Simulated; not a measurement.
# ReTmO6Ba2, a composed functional +U: a self-consistent calculation at fixed positions

Program: an electronic-structure code (development build), plane waves with its own PAW datasets. The cell is a slab in vacuum. It was generated, and needn't be a real material.

## Input

Lengths are in Å, energies in eV and positions fractional. Keys for the starting density, mixing and convergence are left out.

```yaml
crystal:
  lattice:
    - [5.704629, 0.0, 0.0]
    - [-0.012724, -5.813155, 0.0]
    - [0.0, 0.0, 12.33386]
  atoms:
    - { symbol: Re, position: [0.602805, 0.606742, 0.234977], spin: 2.0 }
    - { symbol: Tm, position: [0.11743, 0.108263, 0.249794], spin: -2.0 }
    - { symbol: O, position: [0.152662, 0.111891, 0.077496] }
    - { symbol: O, position: [0.846558, 0.879357, 0.261098] }
    - { symbol: O, position: [0.606395, 0.621563, 0.092386] }
    - { symbol: O, position: [0.329448, 0.379344, 0.260213] }
    - { symbol: O, position: [0.858154, 0.399237, 0.251875] }
    - { symbol: O, position: [0.339438, 0.855095, 0.248557] }
    - { symbol: Ba, position: [0.629559, 0.150484, 0.067612] }
    - { symbol: Ba, position: [0.114415, 0.597331, 0.072415] }
kpoints:
  mp_grid: { grid: [3, 3, 1], shift: [0.0, 0.5, 0.0] }
magnetization:
  spin_polarized: true
scf:
  occupations: { method: fermi_dirac }
hamiltonian:
  pseudopotentials: { kind: paw }
  xc:
    exchange: { pbe: { weight: 1.0, kappa: 1.055, mu: 0.2329 } }
    correlation: pbe
  hubbard:
    projectors: all-electron-ortho-atomic
    sites:
      - { species: Re, l: d, u: 2.27, j: 0.97 }
      - { species: Tm, l: f, u: 3.09, j: 0.81 }
basis:
  ecutwfc: 420
```

## Result

- Free energy: -39184.6123 eV per cell, -3918.4612 eV per atom (its zero depends on the PAW datasets)
- Energy extrapolated to zero smearing: -39184.5635 eV per cell
- Valence electrons: 94
- k-points at the start of the run: 5
- Spin: collinear
- Total spin moment of the cell: about -0.1 μB

Electrons near each atom are the smooth valence density's integral over a sphere (radii in Å: Re 1.40, Tm 1.40, O 0.95, Ba 1.40). The spheres may overlap, only waves up to 11 Å⁻¹ are summed, and the values aren't ionic charges. The spin moments are the program's own, from other spheres that don't overlap.

| Atom | Electrons | Spin moment, μB |
|---|---|---|
| Re 1 | 14.18 | 0.65 |
| Tm 2 | 21.57 | -1.86 |
| O 3 | 5.60 | 0.00 |
| O 4 | 5.64 | 0.01 |
| O 5 | 5.81 | 0.10 |
| O 6 | 5.69 | 0.02 |
| O 7 | 5.69 | 0.03 |
| O 8 | 5.71 | 0.01 |
| Ba 9 | 7.36 | 0.01 |
| Ba 10 | 7.36 | 0.01 |

Long-wave Fourier components of the smooth valence density, as its integral over the cell times exp(-iG·r), in electrons:

| h k l | d, Å | Re | Im |
|---|---|---|---|
| 0 0 1 | 12.334 | 27.3 | -74.5 |
| 0 0 2 | 6.167 | -40.8 | -22.5 |
| 0 1 0 | 5.813 | 3.76 | -5.39 |
| 1 0 0 | 5.705 | 5.59 | -7.74 |
| 0 1 1 | 5.258 | -5.65 | -4.95 |
| 0 1 -1 | 5.258 | 2.47 | 3.23 |
| 1 0 1 | 5.178 | -8.44 | -5.99 |
| 1 0 -1 | 5.178 | 5.72 | 5.34 |
| 0 1 2 | 4.230 | -4.14 | 5.20 |
| 0 1 -2 | 4.230 | -5.90 | -0.20 |
| 1 0 2 | 4.188 | -5.66 | 8.58 |
| 1 0 -2 | 4.188 | -6.62 | 3.39 |
| 0 0 3 | 4.111 | 1.65 | 28.0 |
| 1 -1 0 | 4.076 | 28.0 | -0.95 |

This state isn't known to be the ground state. An open f shell has many self-consistent states, and a run often ends in a higher one.
